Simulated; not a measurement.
# ClLuO4Bi2, r2SCAN: a self-consistent calculation at fixed positions

Program: an electronic-structure code (development build), plane waves with its own PAW datasets. The cell is strained, with displaced atoms. It was generated, and needn't be a real material.

## Input

Lengths are in Å, energies in eV and positions fractional. Keys for the starting density, mixing and convergence are left out.

```yaml
crystal:
  lattice:
    - [3.860976, 0.007151, 0.000592]
    - [0.007151, 3.866584, -0.003249]
    - [0.001371, -0.007526, 8.940584]
  atoms:
    - { symbol: Cl, position: [0.005514, 0.037504, 0.511679] }
    - { symbol: Lu, position: [0.018057, 0.970133, 0.002478] }
    - { symbol: O, position: [0.52088, 0.048937, 0.850186] }
    - { symbol: O, position: [0.035259, 0.49399, 0.862531] }
    - { symbol: O, position: [0.554743, 0.937623, 0.164784] }
    - { symbol: O, position: [0.009402, 0.526812, 0.171266] }
    - { symbol: Bi, position: [0.52354, 0.425105, 0.731653] }
    - { symbol: Bi, position: [0.479362, 0.616667, 0.283853] }
kpoints:
  mp_grid: { grid: [5, 5, 2], shift: [0.5, 0.5, 0.0] }
magnetization:
  spin_polarized: false
scf:
  occupations: { method: gaussian, width: 0.1615 }
  lower_state_search: "off"
hamiltonian:
  pseudopotentials: { kind: paw }
  xc: r2scan
basis:
  ecutwfc: 500
```

## Result

- Free energy: -42926.2857 eV per cell, -5365.7857 eV per atom (its zero depends on the PAW datasets)
- Energy extrapolated to zero smearing: -42926.2857 eV per cell
- Valence electrons: 86
- k-points at the start of the run: 26
- Spin: not polarised

Electrons near each atom are the smooth valence density's integral over a sphere (radii in Å: Cl 1.28, Lu 1.40, O 0.95, Bi 1.40). The spheres may overlap, only waves up to 11 Å⁻¹ are summed, and the values aren't ionic charges.

| Atom | Electrons |
|---|---|
| Cl 1 | 6.21 |
| Lu 2 | 22.87 |
| O 3 | 5.92 |
| O 4 | 5.75 |
| O 5 | 6.09 |
| O 6 | 5.76 |
| Bi 7 | 13.16 |
| Bi 8 | 13.71 |

Long-wave Fourier components of the smooth valence density, as its integral over the cell times exp(-iG·r), in electrons:

| h k l | d, Å | Re | Im |
|---|---|---|---|
| 0 0 1 | 8.941 | 25.6 | -0.71 |
| 0 0 2 | 4.470 | -2.51 | 1.80 |
| 0 1 0 | 3.867 | 7.01 | 5.72 |
| 1 0 0 | 3.861 | 4.96 | -1.21 |
| 0 1 -1 | 3.551 | 2.57 | 4.98 |
| 0 1 1 | 3.547 | 30.1 | 3.08 |
| 1 0 1 | 3.545 | 16.6 | -2.24 |
| 1 0 -1 | 3.544 | 18.6 | -0.77 |
| 0 0 3 | 2.980 | 3.83 | 2.87 |
| 0 1 -2 | 2.927 | 30.8 | 2.45 |
| 1 0 2 | 2.922 | 36.8 | -5.26 |
| 0 1 2 | 2.922 | 32.3 | -1.89 |
| 1 0 -2 | 2.921 | 32.5 | -0.47 |
| 1 1 0 | 2.737 | 15.2 | 2.01 |

This state isn't known to be the ground state.
